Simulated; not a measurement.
# Co6As4, PBEsol with spin-orbit coupling: a self-consistent calculation at fixed positions

Program: an electronic-structure code (development build), plane waves with its own PAW datasets. The cell is a known structure type with other elements put in, at an estimated volume. It was generated, and needn't be a real material.

## Input

Lengths are in Å, energies in eV and positions fractional. Keys for the starting density, mixing and convergence are left out.

```yaml
crystal:
  lattice:
    - [5.561451, 0.0, 0.0]
    - [0.0, 5.561451, 0.0]
    - [0.0, 0.0, 5.561451]
  atoms:
    - { symbol: Co, position: [0.0, 0.5, 0.5] }
    - { symbol: Co, position: [0.0, 0.5, 0.0] }
    - { symbol: Co, position: [0.5, 0.0, 0.5] }
    - { symbol: Co, position: [0.0, 0.0, 0.5] }
    - { symbol: Co, position: [0.5, 0.0, 0.0] }
    - { symbol: Co, position: [0.5, 0.5, 0.0] }
    - { symbol: As, position: [0.25, 0.25, 0.25] }
    - { symbol: As, position: [0.25, 0.75, 0.75] }
    - { symbol: As, position: [0.75, 0.75, 0.25] }
    - { symbol: As, position: [0.75, 0.25, 0.75] }
kpoints:
  mp_grid: { grid: [3, 3, 3], shift: [0.0, 0.0, 0.0] }
magnetization:
  noncollinear: true
  spin_orbit: true
scf:
  occupations: { method: fermi_dirac }
hamiltonian:
  pseudopotentials: { kind: paw_fr }
  xc: pbesol
basis:
  ecutwfc: 420
```

## Result

- Free energy: -49810.9362 eV per cell, -4981.0936 eV per atom (its zero depends on the PAW datasets)
- Energy extrapolated to zero smearing: -49810.7781 eV per cell
- Valence electrons: 162
- k-points at the start of the run: 4
- Spin: spinor wavefunctions, with every site's spin moment under 0.01 μB

Electrons near each atom are the smooth valence density's integral over a sphere (radii in Å: Co 1.39, As 1.40). The spheres may overlap, only waves up to 11 Å⁻¹ are summed, and the values aren't ionic charges.

| Atom | Electrons |
|---|---|
| Co 1 | 16.64 |
| Co 2 | 16.64 |
| Co 3 | 16.64 |
| Co 4 | 16.64 |
| Co 5 | 16.64 |
| Co 6 | 16.64 |
| As 7 | 14.25 |
| As 8 | 14.25 |
| As 9 | 14.25 |
| As 10 | 14.25 |

Long-wave Fourier components of the smooth valence density, as its integral over the cell times exp(-iG·r), in electrons:

| h k l | d, Å | Re | Im |
|---|---|---|---|
| 0 1 1 | 3.933 | -28.1 | 0.00 |
| 0 1 -1 | 3.933 | -28.1 | 0.00 |
| 1 0 1 | 3.933 | -28.1 | 0.00 |
| 1 0 -1 | 3.933 | -28.1 | 0.00 |
| 1 1 0 | 3.933 | -28.1 | 0.00 |
| 1 -1 0 | 3.933 | -28.1 | 0.00 |
| 1 1 1 | 3.211 | 0.00 | 41.7 |
| 1 1 -1 | 3.211 | 0.00 | -41.7 |
| 1 -1 1 | 3.211 | 0.00 | -41.7 |
| 1 -1 -1 | 3.211 | 0.00 | 41.7 |
| 0 0 2 | 2.781 | 34.4 | 0.00 |
| 0 2 0 | 2.781 | 34.4 | 0.00 |
| 2 0 0 | 2.781 | 34.4 | 0.00 |
| 1 1 2 | 2.271 | -21.1 | 0.00 |

This state isn't known to be the ground state.
